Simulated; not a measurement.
# Fe3As3Mn3, a composed functional: a self-consistent calculation at fixed positions

Program: an electronic-structure code (development build), plane waves with its own PAW datasets. The cell matches entry 1526829 of the Crystallography Open Database, at 1.036 times its volume per atom.

## Input

Lengths are in Å, energies in eV and positions fractional. Keys for the starting density, mixing and convergence are left out.

```yaml
crystal:
  lattice:
    - [6.33833, 0.0, 0.0]
    - [-3.169165, 5.489157, 0.0]
    - [0.0, 0.0, 3.586626]
  atoms:
    - { symbol: Fe, position: [0.2557, 0.0, 0.0] }
    - { symbol: Fe, position: [0.7443, 0.7443, 0.0] }
    - { symbol: Fe, position: [0.0, 0.2557, 0.0] }
    - { symbol: As, position: [0.3333, 0.6667, 0.0] }
    - { symbol: As, position: [0.6667, 0.3333, 0.0] }
    - { symbol: As, position: [0.0, 0.0, 0.5] }
    - { symbol: Mn, position: [0.59, 0.0, 0.5] }
    - { symbol: Mn, position: [0.41, 0.41, 0.5] }
    - { symbol: Mn, position: [0.0, 0.59, 0.5] }
kpoints:
  mp_grid: { grid: [4, 4, 5], shift: [0.0, 0.0, 0.5] }
magnetization:
  spin_polarized: false
scf:
  occupations: { method: cold, width: 0.0303 }
  lower_state_search: "off"
hamiltonian:
  pseudopotentials: { kind: paw }
  xc: { exchange: r2scan, correlation: pbe }
basis:
  ecutwfc: 500
```

## Result

- Free energy: -39752.8603 eV per cell, -4416.9845 eV per atom (its zero depends on the PAW datasets)
- Energy extrapolated to zero smearing: -39752.8594 eV per cell
- Valence electrons: 138
- k-points at the start of the run: 21
- Spin: not polarised

Electrons near each atom are the smooth valence density's integral over a sphere (radii in Å: Fe 1.40, As 1.40, Mn 1.40). The spheres may overlap, only waves up to 11 Å⁻¹ are summed, and the values aren't ionic charges.

| Atom | Electrons |
|---|---|
| Fe 1 | 15.92 |
| Fe 2 | 15.92 |
| Fe 3 | 15.92 |
| As 4 | 14.47 |
| As 5 | 14.47 |
| As 6 | 14.59 |
| Mn 7 | 14.38 |
| Mn 8 | 14.38 |
| Mn 9 | 14.38 |

Long-wave Fourier components of the smooth valence density, as its integral over the cell times exp(-iG·r), in electrons:

| h k l | d, Å | Re | Im |
|---|---|---|---|
| 1 0 0 | 5.489 | 4.19 | 0.00 |
| 0 1 0 | 5.489 | 4.19 | 0.00 |
| 1 -1 0 | 5.489 | 4.17 | 0.00 |
| 0 0 1 | 3.587 | 14.5 | 0.00 |
| 1 1 0 | 3.169 | 4.85 | -3.26 |
| 2 -1 0 | 3.169 | 4.85 | 3.26 |
| 1 -2 0 | 3.169 | 4.85 | -3.26 |
| 0 1 1 | 3.002 | -2.34 | 0.00 |
| 0 1 -1 | 3.002 | -2.34 | 0.00 |
| 1 0 1 | 3.002 | -2.34 | 0.00 |
| 1 0 -1 | 3.002 | -2.34 | 0.00 |
| 1 -1 1 | 3.002 | -2.36 | 0.00 |
| 1 -1 -1 | 3.002 | -2.36 | 0.00 |
| 2 0 0 | 2.745 | 7.32 | 0.00 |

This state isn't known to be the ground state.
